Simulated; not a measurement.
# O8Tb2V2, r2SCAN: a self-consistent calculation at fixed positions

Program: an electronic-structure code (development build), plane waves with its own PAW datasets. The cell is a known structure type with other elements put in, at an estimated volume. It was generated, and needn't be a real material.

## Input

Lengths are in Å, energies in eV and positions fractional. Keys for the starting density, mixing and convergence are left out.

```yaml
crystal:
  lattice:
    - [-3.581145, 3.581145, 3.156677]
    - [3.581145, -3.581145, 3.156677]
    - [3.581145, 3.581145, -3.156677]
  atoms:
    - { symbol: O, position: [0.54, 0.35, 0.19] }
    - { symbol: O, position: [0.1, 0.41, 0.31] }
    - { symbol: O, position: [0.16, 0.35, 0.81] }
    - { symbol: O, position: [0.1, 0.79, 0.69] }
    - { symbol: O, position: [0.21, 0.9, 0.31] }
    - { symbol: O, position: [0.65, 0.46, 0.81] }
    - { symbol: O, position: [0.59, 0.9, 0.69] }
    - { symbol: O, position: [0.65, 0.84, 0.19] }
    - { symbol: Tb, position: [0.0, 0.0, 0.0] }
    - { symbol: Tb, position: [0.75, 0.25, 0.5] }
    - { symbol: V, position: [0.5, 0.5, 0.0] }
    - { symbol: V, position: [0.25, 0.75, 0.5] }
kpoints:
  mp_grid: { grid: [4, 4, 4], shift: [0.5, 0.5, 0.5] }
magnetization:
  spin_polarized: false
scf:
  occupations: { method: fermi_dirac }
  lower_state_search: standard
hamiltonian:
  pseudopotentials: { kind: paw }
  xc: r2scan
basis:
  ecutwfc: 500
```

## Result

- Free energy: -30301.8334 eV per cell, -2525.1528 eV per atom (its zero depends on the PAW datasets)
- Energy extrapolated to zero smearing: -30301.8329 eV per cell
- Valence electrons: 112
- k-points at the start of the run: 32 (the crystal's symmetry wasn't imposed)
- Spin: not polarised

Electrons near each atom are the smooth valence density's integral over a sphere (radii in Å: O 0.95, Tb 1.40, V 1.40). The spheres may overlap, only waves up to 11 Å⁻¹ are summed, and the values aren't ionic charges.

| Atom | Electrons |
|---|---|
| O 1 | 5.81 |
| O 2 | 5.81 |
| O 3 | 5.81 |
| O 4 | 5.81 |
| O 5 | 5.81 |
| O 6 | 5.81 |
| O 7 | 5.81 |
| O 8 | 5.81 |
| Tb 9 | 16.67 |
| Tb 10 | 16.67 |
| V 11 | 15.65 |
| V 12 | 15.65 |

Long-wave Fourier components of the smooth valence density, as its integral over the cell times exp(-iG·r), in electrons:

| h k l | d, Å | Re | Im |
|---|---|---|---|
| 0 1 0 | 4.736 | 1.30 | -1.31 |
| 0 1 -1 | 4.736 | 1.30 | 1.31 |
| 1 0 0 | 4.736 | 1.31 | 1.30 |
| 1 0 -1 | 4.736 | 1.31 | -1.30 |
| 1 -1 -1 | 3.581 | 49.3 | 0.02 |
| 1 -1 1 | 3.581 | 49.3 | -0.02 |
| 0 1 1 | 2.857 | -2.68 | -2.72 |
| 0 1 -2 | 2.857 | -2.68 | 2.72 |
| 1 0 1 | 2.857 | -2.72 | 2.68 |
| 1 0 -2 | 2.857 | -2.72 | -2.68 |
| 1 -2 0 | 2.857 | -2.69 | 2.71 |
| 1 -2 1 | 2.857 | -2.69 | -2.71 |
| 2 -1 0 | 2.857 | -2.71 | 2.69 |
| 2 -1 -1 | 2.857 | -2.71 | -2.69 |

This state isn't known to be the ground state.
